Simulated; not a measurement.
# NaSn2As2, LDA: a self-consistent calculation at fixed positions

Program: an electronic-structure code (development build), plane waves with its own PAW datasets. The cell is a known structure type with other elements put in, at an estimated volume, with no exact symmetry. It was generated, and needn't be a real material.

## Input

Lengths are in Å, energies in eV and positions fractional. Keys for the starting density, mixing and convergence are left out.

```yaml
crystal:
  lattice:
    - [4.00955784, 0.16878317, -0.08792226]
    - [-1.85860797, 3.46864286, 0.04251199]
    - [-2.15783538, 1.09610752, 8.97667856]
  atoms:
    - { symbol: Na, position: [0.960267, 0.965169, 0.969186] }
    - { symbol: Sn, position: [0.254901, 0.803199, 0.600577] }
    - { symbol: Sn, position: [0.841628, 0.273268, 0.376571] }
    - { symbol: As, position: [0.368447, 0.668724, 0.22199] }
    - { symbol: As, position: [0.623473, 0.388931, 0.773828] }
kpoints:
  mp_grid: { grid: [5, 5, 2], shift: [0.5, 0.5, 0.5] }
magnetization:
  spin_polarized: false
scf:
  occupations: { method: gaussian, width: 0.0385 }
  lower_state_search: "off"
hamiltonian:
  pseudopotentials: { kind: paw }
  xc: lda
basis:
  ecutwfc: 420
```

## Result

- Free energy: -22773.6887 eV per cell, -4554.7377 eV per atom (its zero depends on the PAW datasets)
- Energy extrapolated to zero smearing: -22773.6879 eV per cell
- Valence electrons: 67
- k-points at the start of the run: 25
- Spin: not polarised

Electrons near each atom are the smooth valence density's integral over a sphere (radii in Å: Na 1.40, Sn 1.40, As 1.40). The spheres may overlap, only waves up to 11 Å⁻¹ are summed, and the values aren't ionic charges.

| Atom | Electrons |
|---|---|
| Na 1 | 8.31 |
| Sn 2 | 12.23 |
| Sn 3 | 12.29 |
| As 4 | 14.01 |
| As 5 | 14.00 |

Long-wave Fourier components of the smooth valence density, as the integral over the cell of the density times exp(-iG·r), in electrons:

| h k l | d, Å | Re | Im |
|---|---|---|---|
| 0 0 1 | 8.927 | -6.73 | 0.30 |
| 0 0 2 | 4.463 | -12.9 | 2.76 |
| 1 0 0 | 3.561 | -3.91 | -0.14 |
| 1 0 -1 | 3.522 | 6.05 | 6.09 |
| 0 1 0 | 3.512 | -5.38 | 3.66 |
| 0 1 1 | 3.427 | 7.81 | 2.58 |
| 1 -1 -1 | 3.353 | -5.85 | -6.42 |
| 1 -1 0 | 3.233 | -11.5 | 0.72 |
| 0 1 -1 | 3.130 | -1.64 | 0.68 |
| 1 0 1 | 3.128 | -4.11 | 0.64 |
| 1 -1 -2 | 3.053 | 5.21 | -3.79 |
| 1 0 -2 | 3.050 | 39.5 | -8.01 |
| 0 0 3 | 2.975 | 4.20 | 5.00 |
| 0 1 2 | 2.958 | 38.1 | -0.40 |

This state isn't known to be the ground state.
